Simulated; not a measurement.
# WC, a composed functional: a self-consistent calculation at fixed positions

Program: an electronic-structure code (development build), plane waves with its own PAW datasets. The cell matches entry 2100654 of the Crystallography Open Database, at 1.033 times its volume per atom.

## Input

Lengths are in Å, energies in eV and positions fractional. Keys for the starting density, mixing and convergence are left out.

```yaml
crystal:
  lattice:
    - [2.93363451, 0.0, 0.0]
    - [-1.46681725, 2.54060614, 0.0]
    - [0.0, 0.0, 2.86518944]
  atoms:
    - { symbol: W, position: [0.0, 0.0, 0.0] }
    - { symbol: C, position: [0.6667, 0.3333, 0.5] }
kpoints:
  mp_grid: { grid: [7, 7, 6], shift: [0.0, 0.0, 0.5] }
magnetization:
  spin_polarized: false
scf:
  occupations: { method: fermi_dirac }
  lower_state_search: "off"
hamiltonian:
  pseudopotentials: { kind: paw }
  xc:
    exchange: { pbe: { weight: 1.0, kappa: 1.273, mu: 0.1671 } }
    correlation: pbe
basis:
  ecutwfc: 420
```

## Result

- Free energy: -10563.0156 eV per cell, -5281.5078 eV per atom (its zero depends on the PAW datasets)
- Energy extrapolated to zero smearing: -10563.0105 eV per cell
- Valence electrons: 18
- k-points at the start of the run: 48
- Spin: not polarised

Electrons near each atom are the smooth valence density's integral over a sphere (radii in Å: W 1.40, C 1.06). The spheres may overlap, only waves up to 11 Å⁻¹ are summed, and the values aren't ionic charges.

| Atom | Electrons |
|---|---|
| W 1 | 12.88 |
| C 2 | 4.01 |

Long-wave Fourier components of the smooth valence density, as its integral over the cell times exp(-iG·r), in electrons:

| h k l | d, Å | Re | Im |
|---|---|---|---|
| 0 0 1 | 2.865 | 4.67 | 0.00 |
| 0 1 0 | 2.541 | 4.91 | -1.62 |
| 1 0 0 | 2.541 | 4.91 | 1.62 |
| 1 -1 0 | 2.541 | 4.91 | -1.62 |
| 0 1 1 | 1.901 | 3.99 | 0.92 |
| 0 1 -1 | 1.901 | 3.99 | 0.92 |
| 1 0 1 | 1.901 | 3.99 | -0.92 |
| 1 0 -1 | 1.901 | 3.99 | -0.92 |
| 1 -1 1 | 1.901 | 3.99 | 0.92 |
| 1 -1 -1 | 1.901 | 3.99 | 0.92 |
| 1 1 0 | 1.467 | 2.12 | 0.00 |
| 1 -2 0 | 1.467 | 2.12 | 0.00 |
| 2 -1 0 | 1.467 | 2.12 | 0.00 |
| 0 0 2 | 1.433 | 1.92 | 0.00 |

This state isn't known to be the ground state.
